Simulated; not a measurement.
# Na4KP2, a composed functional: a self-consistent calculation at fixed positions

Program: an electronic-structure code (development build), plane waves with its own PAW datasets. The cell is a known structure type with other elements put in, at an estimated volume, with no exact symmetry. It was generated, and needn't be a real material.

## Input

Lengths are in Å, energies in eV and positions fractional. Keys for the starting density, mixing and convergence are left out.

```yaml
crystal:
  lattice:
    - [5.01442109, -0.1476509, -0.09459475]
    - [-2.63508058, 4.61274847, 0.05547199]
    - [-0.07497508, -3.00995698, 8.85682892]
  atoms:
    - { symbol: Na, position: [0.18636, 0.410307, 0.62651] }
    - { symbol: Na, position: [0.805348, 0.605477, 0.388374] }
    - { symbol: K, position: [0.975765, 0.967084, 0.001509] }
    - { symbol: P, position: [0.113064, 0.184136, 0.275246] }
    - { symbol: P, position: [0.914738, 0.803049, 0.725256] }
    - { symbol: Na, position: [0.36735, 0.774039, 0.199714] }
    - { symbol: Na, position: [0.592753, 0.191805, 0.797447] }
kpoints:
  mp_grid: { grid: [4, 4, 2], shift: [0.0, 0.5, 0.0] }
magnetization:
  spin_polarized: false
scf:
  occupations: { method: fermi_dirac }
  lower_state_search: "off"
hamiltonian:
  pseudopotentials: { kind: paw }
  xc: { exchange: { rpbe: 0.66, pbe: 0.34 }, correlation: lda }
basis:
  ecutwfc: 420
```

## Result

- Free energy: -9107.0731 eV per cell, -1301.0104 eV per atom (its zero depends on the PAW datasets)
- Energy extrapolated to zero smearing: -9107.0268 eV per cell
- Valence electrons: 55
- k-points at the start of the run: 16
- Spin: not polarised

Electrons near each atom are the smooth valence density's integral over a sphere (radii in Å: Na 1.40, K 1.40, P 1.39). The spheres may overlap, only waves up to 11 Å⁻¹ are summed, and the values aren't ionic charges.

| Atom | Electrons |
|---|---|
| Na 1 | 8.23 |
| Na 2 | 8.24 |
| K 3 | 8.17 |
| P 4 | 4.39 |
| P 5 | 4.40 |
| Na 6 | 8.25 |
| Na 7 | 8.27 |

Long-wave Fourier components of the smooth valence density, as its integral over the cell times exp(-iG·r), in electrons:

| h k l | d, Å | Re | Im |
|---|---|---|---|
| 0 0 1 | 8.858 | -0.71 | 0.55 |
| 0 1 -1 | 4.467 | 2.97 | 0.40 |
| 1 -1 0 | 4.455 | 3.58 | -1.08 |
| 0 0 2 | 4.429 | -11.6 | -0.43 |
| 0 1 0 | 4.293 | 0.39 | 2.44 |
| 1 -1 1 | 4.213 | 1.00 | -0.99 |
| 1 0 0 | 4.205 | 5.85 | -0.77 |
| 1 0 -1 | 4.110 | 1.52 | 0.45 |
| 1 -1 -1 | 3.782 | -2.09 | 0.95 |
| 0 1 -2 | 3.741 | -1.23 | 0.52 |
| 1 0 1 | 3.549 | -4.50 | -0.57 |
| 0 1 1 | 3.452 | 28.6 | 1.20 |
| 1 0 -2 | 3.384 | 28.1 | 4.39 |
| 1 -1 2 | 3.375 | 28.7 | 0.43 |

This state isn't known to be the ground state.
